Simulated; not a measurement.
# GePr2In8, PBE: a self-consistent calculation at fixed positions

Program: an electronic-structure code (development build), plane waves with its own PAW datasets. The cell is a known structure type with other elements put in, then strained and with its atoms displaced. It was generated, and needn't be a real material.

## Input

Lengths are in Å, energies in eV and positions fractional. Keys for the starting density, mixing and convergence are left out.

```yaml
crystal:
  lattice:
    - [4.73976, 0.000169, 0.077202]
    - [0.000169, 4.775283, 0.012999]
    - [0.201978, 0.034008, 12.3289]
  atoms:
    - { symbol: Ge, position: [0.996937, 0.007415, 0.503413] }
    - { symbol: Pr, position: [0.996482, 0.991561, 0.807316] }
    - { symbol: Pr, position: [0.002973, 0.995587, 0.193459] }
    - { symbol: In, position: [0.505315, 0.003797, 0.998383] }
    - { symbol: In, position: [0.001788, 0.512075, 0.000862] }
    - { symbol: In, position: [0.995232, 0.496119, 0.619411] }
    - { symbol: In, position: [0.491877, 0.999811, 0.620959] }
    - { symbol: In, position: [2.7e-05, 0.499883, 0.381937] }
    - { symbol: In, position: [0.499877, 0.002102, 0.380628] }
    - { symbol: In, position: [0.510435, 0.493865, 0.80073] }
    - { symbol: In, position: [0.507724, 0.499916, 0.203171] }
kpoints:
  mp_grid: { grid: [4, 4, 2], shift: [0.0, 0.0, 0.5] }
magnetization:
  spin_polarized: false
scf:
  occupations: { method: fermi_dirac }
  lower_state_search: "off"
hamiltonian:
  pseudopotentials: { kind: paw }
  xc: pbe
basis:
  ecutwfc: 420
```

## Result

- Free energy: -62948.1906 eV per cell, -5722.5628 eV per atom (its zero depends on the PAW datasets)
- Energy extrapolated to zero smearing: -62947.7056 eV per cell
- Valence electrons: 144
- k-points at the start of the run: 16
- Spin: not polarised

Electrons near each atom are the smooth valence density's integral over a sphere (radii in Å: Ge 1.40, Pr 1.40, In 1.40). The spheres may overlap, only waves up to 11 Å⁻¹ are summed, and the values aren't ionic charges.

| Atom | Electrons |
|---|---|
| Ge 1 | 13.02 |
| Pr 2 | 10.47 |
| Pr 3 | 10.45 |
| In 4 | 11.44 |
| In 5 | 11.43 |
| In 6 | 11.53 |
| In 7 | 11.53 |
| In 8 | 11.51 |
| In 9 | 11.51 |
| In 10 | 11.46 |
| In 11 | 11.45 |

Long-wave Fourier components of the smooth valence density, as its integral over the cell times exp(-iG·r), in electrons:

| h k l | d, Å | Re | Im |
|---|---|---|---|
| 0 0 1 | 12.324 | -8.98 | 0.41 |
| 0 0 2 | 6.162 | 4.10 | 0.07 |
| 0 1 0 | 4.775 | 9.34 | -0.06 |
| 1 0 0 | 4.738 | 9.32 | 1.42 |
| 1 0 1 | 4.471 | -12.0 | 0.67 |
| 0 1 1 | 4.461 | -11.1 | 1.92 |
| 0 1 -1 | 4.444 | -11.6 | 0.97 |
| 1 0 -1 | 4.375 | -11.3 | 0.35 |
| 0 0 3 | 4.108 | 2.43 | 1.17 |
| 1 0 2 | 3.817 | 14.3 | -1.52 |
| 0 1 2 | 3.784 | 14.2 | -0.73 |
| 0 1 -2 | 3.764 | 14.2 | 0.26 |
| 1 0 -2 | 3.698 | 15.3 | 0.60 |
| 1 -1 0 | 3.363 | -10.1 | -2.12 |

This state isn't known to be the ground state.
